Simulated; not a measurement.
# SeTl2Cl6, PBE: a self-consistent calculation at fixed positions

Program: an electronic-structure code (development build), plane waves with its own PAW datasets. The cell is a known structure type with other elements put in, at an estimated volume. It was generated, and needn't be a real material.

## Input

Lengths are in Å, energies in eV and positions fractional. Keys for the starting density, mixing and convergence are left out.

```yaml
crystal:
  lattice:
    - [0.0, 4.995046, 4.995046]
    - [4.995046, 0.0, 4.995046]
    - [4.995046, 4.995046, 0.0]
  atoms:
    - { symbol: Se, position: [0.0, 0.0, 0.0] }
    - { symbol: Tl, position: [0.25, 0.25, 0.25] }
    - { symbol: Tl, position: [0.75, 0.75, 0.75] }
    - { symbol: Cl, position: [0.755, 0.245, 0.245] }
    - { symbol: Cl, position: [0.245, 0.755, 0.245] }
    - { symbol: Cl, position: [0.245, 0.755, 0.755] }
    - { symbol: Cl, position: [0.755, 0.245, 0.755] }
    - { symbol: Cl, position: [0.245, 0.245, 0.755] }
    - { symbol: Cl, position: [0.755, 0.755, 0.245] }
kpoints:
  mp_grid: { grid: [3, 3, 3], shift: [0.0, 0.0, 0.0] }
magnetization:
  spin_polarized: false
scf:
  occupations: { method: fermi_dirac }
  lower_state_search: "off"
hamiltonian:
  pseudopotentials: { kind: paw }
  xc: pbe
basis:
  ecutwfc: 420
```

## Result

- Free energy: -34840.4804 eV per cell, -3871.1645 eV per atom (its zero depends on the PAW datasets)
- Energy extrapolated to zero smearing: -34840.4804 eV per cell
- Valence electrons: 84
- k-points at the start of the run: 4
- Spin: not polarised

Electrons near each atom are the smooth valence density's integral over a sphere (radii in Å: Se 1.40, Tl 1.40, Cl 1.28). The spheres may overlap, only waves up to 11 Å⁻¹ are summed, and the values aren't ionic charges.

| Atom | Electrons |
|---|---|
| Se 1 | 14.74 |
| Tl 2 | 11.08 |
| Tl 3 | 11.08 |
| Cl 4 | 6.14 |
| Cl 5 | 6.14 |
| Cl 6 | 6.14 |
| Cl 7 | 6.14 |
| Cl 8 | 6.14 |
| Cl 9 | 6.14 |

Long-wave Fourier components of the smooth valence density, as its integral over the cell times exp(-iG·r), in electrons:

| h k l | d, Å | Re | Im |
|---|---|---|---|
| 0 0 1 | 5.768 | 15.0 | 0.00 |
| 0 1 0 | 5.768 | 15.0 | 0.00 |
| 1 0 0 | 5.768 | 15.0 | 0.00 |
| 1 1 1 | 5.768 | 15.0 | 0.00 |
| 0 1 1 | 4.995 | 4.39 | 0.00 |
| 1 0 1 | 4.995 | 4.39 | 0.00 |
| 1 1 0 | 4.995 | 4.39 | 0.00 |
| 1 2 1 | 3.532 | 19.1 | 0.00 |
| 2 1 1 | 3.532 | 19.1 | 0.00 |
| 0 1 -1 | 3.532 | 19.1 | 0.00 |
| 1 0 -1 | 3.532 | 19.1 | 0.00 |
| 1 1 2 | 3.532 | 19.1 | 0.00 |
| 1 -1 0 | 3.532 | 19.1 | 0.00 |
| 0 1 2 | 3.012 | 10.4 | 0.00 |

This state isn't known to be the ground state.
